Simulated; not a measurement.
# O6La2V2, PBE +U: a self-consistent calculation at fixed positions

Program: an electronic-structure code (development build), plane waves with its own PAW datasets. The cell is strained, with displaced atoms. It was generated, and needn't be a real material.

## Input

Lengths are in Å, energies in eV and positions fractional. Keys for the starting density, mixing and convergence are left out.

```yaml
crystal:
  lattice:
    - [7.820828, -0.046194, -0.045711]
    - [-0.023097, 3.88913, -0.004775]
    - [-0.022856, -0.004775, 3.918492]
  atoms:
    - { symbol: O, position: [0.263227, 0.476321, 0.98997] }
    - { symbol: O, position: [0.749391, 0.515694, 0.019602] }
    - { symbol: O, position: [0.002625, 0.510888, 0.49516] }
    - { symbol: O, position: [0.497631, 0.492435, 0.489379] }
    - { symbol: O, position: [0.253598, 0.000131, 0.503601] }
    - { symbol: O, position: [0.740235, 0.98537, 0.50446] }
    - { symbol: La, position: [0.007054, 0.014628, 0.992069] }
    - { symbol: La, position: [0.494166, 0.006259, 0.009946] }
    - { symbol: V, position: [0.251925, 0.501469, 0.497875] }
    - { symbol: V, position: [0.746375, 0.487529, 0.483033] }
kpoints:
  mp_grid: { grid: [3, 5, 5], shift: [0.5, 0.0, 0.5] }
magnetization:
  spin_polarized: true
scf:
  occupations: { method: fermi_dirac }
hamiltonian:
  pseudopotentials: { kind: paw }
  xc: pbe
  hubbard:
    projectors: all-electron-ortho-atomic
    sites: [{ species: V, l: d, u_eff: 2.56 }]
total_charge: 1
basis:
  ecutwfc: 420
```

## Result

- Free energy: -21753.3811 eV per cell, -2175.3381 eV per atom (its zero depends on the PAW datasets)
- Energy extrapolated to zero smearing: -21753.3466 eV per cell
- Valence electrons: 83
- k-points at the start of the run: 38
- Spin: collinear
- Total spin moment of the cell: about 3.0 μB

Electrons near each atom are the smooth valence density's integral over a sphere (radii in Å: O 0.95, La 1.40, V 1.40). The spheres may overlap, only waves up to 11 Å⁻¹ are summed, and the values aren't ionic charges. The spin moments are the program's own, from other spheres that don't overlap.

| Atom | Electrons | Spin moment, μB |
|---|---|---|
| O 1 | 5.73 | 0.00 |
| O 2 | 5.72 | -0.03 |
| O 3 | 5.70 | -0.01 |
| O 4 | 5.73 | -0.02 |
| O 5 | 5.73 | -0.02 |
| O 6 | 5.71 | -0.02 |
| La 7 | 8.02 | 0.02 |
| La 8 | 8.06 | 0.02 |
| V 9 | 13.25 | 1.19 |
| V 10 | 13.21 | 1.03 |

Long-wave Fourier components of the smooth valence density, as its integral over the cell times exp(-iG·r), in electrons:

| h k l | d, Å | Re | Im |
|---|---|---|---|
| 1 0 0 | 7.820 | -1.44 | -0.93 |
| 0 0 1 | 3.918 | -18.0 | -1.79 |
| 2 0 0 | 3.910 | -17.9 | 0.11 |
| 0 1 0 | 3.889 | -17.9 | -1.11 |
| 1 0 -1 | 3.520 | -1.47 | -0.96 |
| 1 -1 0 | 3.499 | 1.20 | -0.59 |
| 1 0 1 | 3.487 | 2.00 | 0.53 |
| 1 1 0 | 3.466 | -0.61 | 0.09 |
| 2 0 -1 | 2.784 | 14.0 | 0.62 |
| 2 -1 0 | 2.774 | 13.6 | -0.87 |
| 0 1 -1 | 2.764 | 13.8 | -2.41 |
| 0 1 1 | 2.757 | 13.8 | 1.15 |
| 2 0 1 | 2.752 | 13.6 | 1.65 |
| 2 1 0 | 2.741 | 13.6 | -0.87 |

This state isn't known to be the ground state.
